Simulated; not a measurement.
# Rb2I6Pt, B3LYP: a self-consistent calculation at fixed positions

Program: an electronic-structure code (development build), plane waves with its own PAW datasets. The cell is strained, with displaced atoms. It was generated, and needn't be a real material.

## Input

Lengths are in Å, energies in eV and positions fractional. Keys for the starting density, mixing and convergence are left out.

```yaml
crystal:
  lattice:
    - [-0.019312, 5.757301, 5.729298]
    - [5.685982, -0.005761, 5.715748]
    - [5.693068, 5.750837, -0.012847]
  atoms:
    - { symbol: Rb, position: [0.254408, 0.244977, 0.25511] }
    - { symbol: Rb, position: [0.7495, 0.745228, 0.747978] }
    - { symbol: I, position: [0.253994, 0.231483, 0.756243] }
    - { symbol: I, position: [0.744744, 0.764301, 0.251202] }
    - { symbol: I, position: [0.755491, 0.253223, 0.233472] }
    - { symbol: I, position: [0.237426, 0.764798, 0.757414] }
    - { symbol: I, position: [0.250088, 0.766996, 0.223747] }
    - { symbol: I, position: [0.761678, 0.245181, 0.761009] }
    - { symbol: Pt, position: [0.001725, 0.987691, 0.011239] }
kpoints:
  mp_grid: { grid: [2, 2, 2], shift: [0, 0, 0] }
magnetization:
  spin_polarized: false
scf:
  occupations: { method: fermi_dirac, width: 0.0154 }
hamiltonian:
  pseudopotentials: { kind: paw }
  xc: b3lyp
basis:
  ecutwfc: 420
```

## Result

The hybrid ran on the mesh above. Its free energy and density were then corrected to a 3×3×3 mesh, by adding the change that a BLYP run showed between the two meshes.

- Free energy: -64272.7469 eV per cell, -7141.4163 eV per atom (its zero depends on the PAW datasets)
- Valence electrons: 138
- k-points at the start of the run: 8
- Spin: not polarised

Electrons near each atom are the smooth valence density's integral over a sphere (radii in Å: Rb 1.40, I 1.40, Pt 1.40). The spheres may overlap, only waves up to 11 Å⁻¹ are summed, and the values aren't ionic charges.

| Atom | Electrons |
|---|---|
| Rb 1 | 7.42 |
| Rb 2 | 7.42 |
| I 3 | 15.06 |
| I 4 | 15.08 |
| I 5 | 15.08 |
| I 6 | 15.09 |
| I 7 | 15.11 |
| I 8 | 15.08 |
| Pt 9 | 16.82 |

Long-wave Fourier components of the smooth valence density, as the integral over the cell of the density times exp(-iG·r), in electrons:

| h k l | d, Å | Re | Im |
|---|---|---|---|
| 1 0 0 | 6.630 | 17.7 | -0.15 |
| 0 0 1 | 6.620 | 21.9 | -0.87 |
| 0 1 0 | 6.609 | 22.2 | 1.08 |
| 1 1 1 | 6.600 | 22.5 | -0.15 |
| 1 0 1 | 5.757 | 30.7 | -0.36 |
| 1 1 0 | 5.729 | 30.4 | -2.89 |
| 0 1 1 | 5.699 | 30.5 | 0.60 |
| 2 1 1 | 4.061 | -0.51 | 1.83 |
| 0 1 -1 | 4.061 | -0.27 | 1.54 |
| 1 -1 0 | 4.054 | -0.71 | -3.90 |
| 1 0 -1 | 4.050 | -0.70 | -1.85 |
| 1 1 2 | 4.046 | -0.09 | -2.82 |
| 1 2 1 | 4.031 | -0.36 | 1.19 |
| 2 0 1 | 3.470 | 7.60 | -0.90 |

This state isn't known to be the ground state.
